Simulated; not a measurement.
# F6CrTl, PBE with spin-orbit coupling: a self-consistent calculation at fixed positions

Program: an electronic-structure code (development build), plane waves with its own PAW datasets. The cell is a known structure type with other elements put in, then strained and with its atoms displaced. It was generated, and needn't be a real material.

## Input

Lengths are in Å, energies in eV and positions fractional. Keys for the starting density, mixing and convergence are left out.

```yaml
crystal:
  lattice:
    - [5.179406, 0.01836, 0.036448]
    - [-2.573803, 4.469345, -0.006738]
    - [0.023197, -2.973382, 4.62465]
  atoms:
    - { symbol: F, position: [0.224306, 0.821984, 0.748701] }
    - { symbol: F, position: [0.956264, 0.216925, 0.819765] }
    - { symbol: F, position: [0.632939, 0.606901, 0.828054] }
    - { symbol: F, position: [0.784184, 0.154711, 0.215488] }
    - { symbol: F, position: [0.104984, 0.859411, 0.259927] }
    - { symbol: F, position: [0.326792, 0.441813, 0.22293] }
    - { symbol: Cr, position: [0.987989, 0.993057, 0.979892], spin: 3, spin_axis: [0.99997, 0.00354, 0.00704] }
    - { symbol: Tl, position: [0.508194, 0.975359, 0.524499] }
kpoints:
  mp_grid: { grid: [4, 5, 4], shift: [0.0, 0.0, 0.5] }
magnetization:
  noncollinear: true
  spin_orbit: true
scf:
  occupations: { method: methfessel_paxton, width: 0.0752 }
hamiltonian:
  pseudopotentials: { kind: paw_fr }
  xc: pbe
basis:
  ecutwfc: 420
```

## Result

- Free energy: -19707.1767 eV per cell, -2463.3971 eV per atom (its zero depends on the PAW datasets)
- Energy extrapolated to zero smearing: -19707.1774 eV per cell
- Valence electrons: 69
- k-points at the start of the run: 80
- Spin: spinor wavefunctions
- Total spin moment of the cell: about (1.9, 1.2, 2.0) μB

Electrons near each atom are the smooth valence density's integral over a sphere (radii in Å: F 0.96, Cr 1.40, Tl 1.40). The spheres may overlap, only waves up to 11 Å⁻¹ are summed, and the values aren't ionic charges. The spin moments are the program's own, under a smooth weight round each atom that overlaps its neighbours', so an atom can show some of a neighbour's spin and they needn't add up to the total.

| Atom | Electrons | Spin moment (x, y, z), μB |
|---|---|---|
| F 1 | 6.74 | 0.10, 0.06, 0.10 |
| F 2 | 6.72 | 0.15, 0.09, 0.15 |
| F 3 | 6.77 | 0.21, 0.14, 0.23 |
| F 4 | 6.71 | 0.14, 0.09, 0.15 |
| F 5 | 6.66 | 0.05, 0.03, 0.05 |
| F 6 | 6.78 | 0.15, 0.10, 0.16 |
| Cr 7 | 15.15 | 1.51, 0.94, 1.58 |
| Tl 8 | 11.26 | 0.05, 0.03, 0.05 |

Long-wave Fourier components of the smooth valence density, as its integral over the cell times exp(-iG·r), in electrons:

| h k l | d, Å | Re | Im |
|---|---|---|---|
| 0 0 1 | 4.632 | 9.56 | 1.64 |
| 1 0 0 | 4.298 | 8.13 | -1.83 |
| 0 1 -1 | 4.256 | 6.01 | -4.11 |
| 1 -1 0 | 4.243 | 3.31 | 6.19 |
| 1 -1 1 | 3.776 | 21.6 | 2.23 |
| 0 1 0 | 3.773 | 19.3 | 2.50 |
| 1 0 -1 | 3.750 | 21.2 | 4.40 |
| 1 0 1 | 2.769 | 12.4 | 2.94 |
| 0 1 -2 | 2.738 | 13.7 | 1.18 |
| 1 -1 -1 | 2.730 | 16.0 | 2.93 |
| 1 1 -1 | 2.595 | -1.76 | 1.14 |
| 2 -1 0 | 2.590 | 0.05 | 0.42 |
| 1 -2 1 | 2.579 | 1.03 | -2.50 |
| 1 -1 2 | 2.371 | 3.91 | 7.44 |

This state isn't known to be the ground state.
